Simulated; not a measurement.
# PtK2Br6, PBE: a self-consistent calculation at fixed positions

Program: an electronic-structure code (development build), plane waves with its own PAW datasets. The cell matches entry 5910135 of the Crystallography Open Database, at 0.973 times its volume per atom.

## Input

Lengths are in Å, energies in eV and positions fractional. Keys for the starting density, mixing and convergence are left out.

```yaml
crystal:
  lattice:
    - [0.0, 5.128011, 5.128011]
    - [5.128011, 0.0, 5.128011]
    - [5.128011, 5.128011, 0.0]
  atoms:
    - { symbol: Pt, position: [0.0, 0.0, 0.0] }
    - { symbol: K, position: [0.25, 0.25, 0.25] }
    - { symbol: K, position: [0.75, 0.75, 0.75] }
    - { symbol: Br, position: [0.76, 0.24, 0.24] }
    - { symbol: Br, position: [0.24, 0.76, 0.24] }
    - { symbol: Br, position: [0.24, 0.76, 0.76] }
    - { symbol: Br, position: [0.76, 0.24, 0.76] }
    - { symbol: Br, position: [0.24, 0.24, 0.76] }
    - { symbol: Br, position: [0.76, 0.76, 0.24] }
kpoints:
  mp_grid: { grid: [3, 3, 3], shift: [0.0, 0.0, 0.0] }
magnetization:
  spin_polarized: false
scf:
  occupations: { method: fermi_dirac }
  lower_state_search: "off"
hamiltonian:
  pseudopotentials: { kind: paw }
  xc: pbe
basis:
  ecutwfc: 420
```

## Result

- Free energy: -32306.5537 eV per cell, -3589.6171 eV per atom (its zero depends on the PAW datasets)
- Energy extrapolated to zero smearing: -32306.5532 eV per cell
- Valence electrons: 78
- k-points at the start of the run: 4
- Spin: not polarised

Electrons near each atom are the smooth valence density's integral over a sphere (radii in Å: Pt 1.40, K 1.40, Br 1.40). The spheres may overlap, only waves up to 11 Å⁻¹ are summed, and the values aren't ionic charges.

| Atom | Electrons |
|---|---|
| Pt 1 | 17.10 |
| K 2 | 7.79 |
| K 3 | 7.79 |
| Br 4 | 6.11 |
| Br 5 | 6.11 |
| Br 6 | 6.11 |
| Br 7 | 6.11 |
| Br 8 | 6.11 |
| Br 9 | 6.11 |

Long-wave Fourier components of the smooth valence density, as its integral over the cell times exp(-iG·r), in electrons:

| h k l | d, Å | Re | Im |
|---|---|---|---|
| 0 0 1 | 5.921 | 17.6 | 0.00 |
| 0 1 0 | 5.921 | 17.6 | 0.00 |
| 1 0 0 | 5.921 | 17.6 | 0.00 |
| 1 1 1 | 5.921 | 17.6 | 0.00 |
| 0 1 1 | 5.128 | 11.1 | 0.00 |
| 1 0 1 | 5.128 | 11.1 | 0.00 |
| 1 1 0 | 5.128 | 11.1 | 0.00 |
| 1 2 1 | 3.626 | 16.4 | 0.00 |
| 2 1 1 | 3.626 | 16.4 | 0.00 |
| 0 1 -1 | 3.626 | 16.4 | 0.00 |
| 1 0 -1 | 3.626 | 16.4 | 0.00 |
| 1 1 2 | 3.626 | 16.4 | 0.00 |
| 1 -1 0 | 3.626 | 16.4 | 0.00 |
| 0 1 2 | 3.092 | 10.7 | 0.00 |

This state isn't known to be the ground state.
